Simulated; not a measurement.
# As, a composed functional: a self-consistent calculation at fixed positions

Program: an electronic-structure code (development build), plane waves with its own PAW datasets. The cell is a known structure type with other elements put in, at an estimated volume. It was generated, and needn't be a real material.

## Input

Lengths are in Å, energies in eV and positions fractional. Keys for the starting density, mixing and convergence are left out.

```yaml
crystal:
  lattice:
    - [0.0, 2.083305, 2.083305]
    - [2.083305, 0.0, 2.083305]
    - [2.083305, 2.083305, 0.0]
  atoms:
    - { symbol: As, position: [0.0, 0.0, 0.0] }
kpoints:
  mp_grid: { grid: [5, 5, 5], shift: [0, 0, 0] }
magnetization:
  spin_polarized: false
scf:
  occupations: { method: fermi_dirac }
hamiltonian:
  pseudopotentials: { kind: paw }
  xc:
    exchange: pbe
    correlation: pbe
    exx: { coeff: 0.428, omega: 0.143 }
basis:
  ecutwfc: 420
```

## Result

The hybrid ran on the mesh above. Its free energy and density were then corrected to a 7×7×7 mesh, by adding the change that a PBE run showed between the two meshes.

- Free energy: -4857.2411 eV per cell, -4857.2411 eV per atom (its zero depends on the PAW datasets)
- Valence electrons: 15
- k-points at the start of the run: 10
- Spin: not polarised

Electrons near each atom are the smooth valence density's integral over a sphere (radii in Å: As 1.40). The spheres may overlap, only waves up to 11 Å⁻¹ are summed, and the values aren't ionic charges.

| Atom | Electrons |
|---|---|
| As 1 | 13.81 |

Long-wave Fourier components of the smooth valence density, as its integral over the cell times exp(-iG·r), in electrons:

| h k l | d, Å | Re | Im |
|---|---|---|---|
| 0 0 1 | 2.406 | 8.43 | 0.00 |
| 0 1 0 | 2.406 | 8.43 | 0.00 |
| 1 0 0 | 2.406 | 8.43 | 0.00 |
| 1 1 1 | 2.406 | 8.43 | 0.00 |
| 0 1 1 | 2.083 | 7.42 | 0.00 |
| 1 0 1 | 2.083 | 7.42 | 0.00 |
| 1 1 0 | 2.083 | 7.42 | 0.00 |
| 0 1 -1 | 1.473 | 5.01 | 0.00 |
| 1 0 -1 | 1.473 | 5.01 | 0.00 |
| 1 1 2 | 1.473 | 5.01 | 0.00 |
| 1 -1 0 | 1.473 | 5.01 | 0.00 |
| 1 2 1 | 1.473 | 5.01 | 0.00 |
| 2 1 1 | 1.473 | 5.01 | 0.00 |
| 0 1 2 | 1.256 | 3.90 | 0.00 |

This state isn't known to be the ground state.
